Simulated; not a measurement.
# Mo2As4Te4Cu2Ag2, a composed functional: a self-consistent calculation at fixed positions

Program: an electronic-structure code (development build), plane waves with its own PAW datasets. The cell is a stack of two films. It was generated, and needn't be a real material.

## Input

Lengths are in Å, energies in eV and positions fractional. Keys for the starting density, mixing and convergence are left out.

```yaml
crystal:
  lattice:
    - [3.190912, 0.080982, 0.006059]
    - [-0.711821, 4.306749, 0.051763]
    - [0.038792, 0.25533, 20.620496]
  atoms:
    - { symbol: Mo, position: [0.306174, 0.822871, 0.191248] }
    - { symbol: Mo, position: [0.427195, 0.100578, 0.047416] }
    - { symbol: As, position: [0.703717, 0.644092, 0.286862] }
    - { symbol: As, position: [0.454289, 0.112685, 0.310443] }
    - { symbol: As, position: [0.975825, 0.243316, 0.155886] }
    - { symbol: As, position: [0.697474, 0.674179, 0.082441] }
    - { symbol: Te, position: [0.354078, 0.281806, 0.505011] }
    - { symbol: Te, position: [0.352378, 0.266027, 0.810208] }
    - { symbol: Cu, position: [0.353137, 0.771023, 0.42867] }
    - { symbol: Cu, position: [0.334711, 0.774863, 0.736818] }
    - { symbol: Ag, position: [0.868053, 0.283981, 0.403629] }
    - { symbol: Ag, position: [0.851096, 0.289234, 0.71439] }
    - { symbol: Te, position: [0.854018, 0.770618, 0.633898] }
    - { symbol: Te, position: [0.845338, 0.779924, 0.943471] }
kpoints:
  mp_grid: { grid: [6, 4, 1], shift: [0.0, 0.5, 0.5] }
magnetization:
  spin_polarized: false
scf:
  occupations: { method: fermi_dirac, width: 0.1382 }
  lower_state_search: "off"
hamiltonian:
  pseudopotentials: { kind: paw }
  xc: { exchange: r2scan, correlation: pbe }
basis:
  ecutwfc: 500
```

## Result

- Free energy: -85830.8212 eV per cell, -6130.7729 eV per atom (its zero depends on the PAW datasets)
- Energy extrapolated to zero smearing: -85830.6089 eV per cell
- Valence electrons: 228
- k-points at the start of the run: 12
- Spin: not polarised

Electrons near each atom are the smooth valence density's integral over a sphere (radii in Å: Mo 1.40, As 1.40, Te 1.40, Cu 1.40, Ag 1.40). The spheres may overlap, only waves up to 11 Å⁻¹ are summed, and the values aren't ionic charges.

| Atom | Electrons |
|---|---|
| Mo 1 | 12.78 |
| Mo 2 | 12.65 |
| As 3 | 14.38 |
| As 4 | 14.37 |
| As 5 | 14.41 |
| As 6 | 14.51 |
| Te 7 | 14.17 |
| Te 8 | 14.26 |
| Cu 9 | 18.46 |
| Cu 10 | 18.69 |
| Ag 11 | 18.40 |
| Ag 12 | 18.45 |
| Te 13 | 14.17 |
| Te 14 | 13.99 |

Long-wave Fourier components of the smooth valence density, as its integral over the cell times exp(-iG·r), in electrons:

| h k l | d, Å | Re | Im |
|---|---|---|---|
| 0 0 1 | 20.616 | -13.4 | -14.1 |
| 0 0 2 | 10.308 | -23.1 | -0.85 |
| 0 0 3 | 6.872 | 11.5 | -53.6 |
| 0 0 4 | 5.154 | 11.5 | 22.4 |
| 0 1 0 | 4.322 | 7.50 | 6.29 |
| 0 1 1 | 4.252 | 6.94 | 5.72 |
| 0 1 -1 | 4.210 | 8.26 | 15.7 |
| 0 0 5 | 4.123 | -11.8 | 3.65 |
| 0 1 2 | 4.021 | 12.0 | 1.10 |
| 0 1 -2 | 3.952 | -8.97 | 3.44 |
| 0 1 3 | 3.700 | -11.0 | 25.8 |
| 0 1 -3 | 3.619 | 23.1 | 18.7 |
| 0 0 6 | 3.436 | -20.3 | 11.5 |
| 0 1 4 | 3.353 | -20.7 | 1.32 |

This state isn't known to be the ground state.
